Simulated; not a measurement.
# O2Sb4Ba4Mn4, r2SCAN: a self-consistent calculation at fixed positions

Program: an electronic-structure code (development build), plane waves with its own PAW datasets. The cell is strained, with displaced atoms. It was generated, and needn't be a real material.

## Input

Lengths are in Å, energies in eV and positions fractional. Keys for the starting density, mixing and convergence are left out.

```yaml
crystal:
  lattice:
    - [4.558219, 0.064877, -0.222228]
    - [-2.222925, 4.075796, 0.134609]
    - [-0.945531, 0.115433, 20.376959]
  atoms:
    - { symbol: O, position: [0.351738, 0.682293, 0.745151] }
    - { symbol: O, position: [0.678796, 0.310571, 0.254022] }
    - { symbol: Sb, position: [0.360904, 0.657222, 0.381703] }
    - { symbol: Sb, position: [0.690843, 0.336068, 0.883357] }
    - { symbol: Sb, position: [0.345146, 0.670162, 0.116201] }
    - { symbol: Sb, position: [0.669664, 0.326753, 0.602112] }
    - { symbol: Ba, position: [0.988361, 0.992788, 0.248101] }
    - { symbol: Ba, position: [0.997755, 0.005702, 0.746482] }
    - { symbol: Ba, position: [0.01623, 0.019114, 0.001798] }
    - { symbol: Ba, position: [0.000247, 0.011953, 0.500382] }
    - { symbol: Mn, position: [0.350018, 0.682012, 0.651602] }
    - { symbol: Mn, position: [0.695496, 0.337033, 0.15065] }
    - { symbol: Mn, position: [0.367907, 0.66361, 0.852984] }
    - { symbol: Mn, position: [0.658778, 0.332541, 0.348481] }
kpoints:
  mp_grid: { grid: [5, 5, 1], shift: [0.0, 0.0, 0.5] }
magnetization:
  spin_polarized: false
scf:
  occupations: { method: fermi_dirac }
  lower_state_search: "off"
hamiltonian:
  pseudopotentials: { kind: paw }
  xc: r2scan
basis:
  ecutwfc: 500
```

## Result

- Free energy: -66607.9752 eV per cell, -4757.7125 eV per atom (its zero depends on the PAW datasets)
- Energy extrapolated to zero smearing: -66607.6219 eV per cell
- Valence electrons: 172
- k-points at the start of the run: 13
- Spin: not polarised

Electrons near each atom are the smooth valence density's integral over a sphere (radii in Å: O 0.95, Sb 1.40, Ba 1.40, Mn 1.40). The spheres may overlap, only waves up to 11 Å⁻¹ are summed, and the values aren't ionic charges.

| Atom | Electrons |
|---|---|
| O 1 | 5.65 |
| O 2 | 5.65 |
| Sb 3 | 13.18 |
| Sb 4 | 13.20 |
| Sb 5 | 13.19 |
| Sb 6 | 13.16 |
| Ba 7 | 7.42 |
| Ba 8 | 7.40 |
| Ba 9 | 7.35 |
| Ba 10 | 7.37 |
| Mn 11 | 14.38 |
| Mn 12 | 14.24 |
| Mn 13 | 14.20 |
| Mn 14 | 14.40 |

Long-wave Fourier components of the smooth valence density, as its integral over the cell times exp(-iG·r), in electrons:

| h k l | d, Å | Re | Im |
|---|---|---|---|
| 0 0 1 | 20.305 | -0.75 | -1.42 |
| 0 0 2 | 10.153 | -21.5 | -0.18 |
| 0 0 3 | 6.769 | -1.20 | 2.62 |
| 0 0 4 | 5.076 | -51.4 | -3.12 |
| 0 1 0 | 4.107 | -28.7 | -0.90 |
| 0 0 5 | 4.061 | -2.71 | 4.89 |
| 0 1 1 | 4.036 | -19.0 | 2.33 |
| 1 0 0 | 4.024 | -32.7 | 5.62 |
| 0 1 -1 | 4.015 | 17.7 | -0.53 |
| 1 0 -1 | 4.007 | -14.6 | 1.37 |
| 1 -1 0 | 3.927 | -28.4 | 5.93 |
| 1 -1 -1 | 3.921 | 16.2 | 0.32 |
| 1 0 1 | 3.890 | 19.7 | -1.62 |
| 1 0 -2 | 3.845 | 11.3 | 2.88 |

This state isn't known to be the ground state.
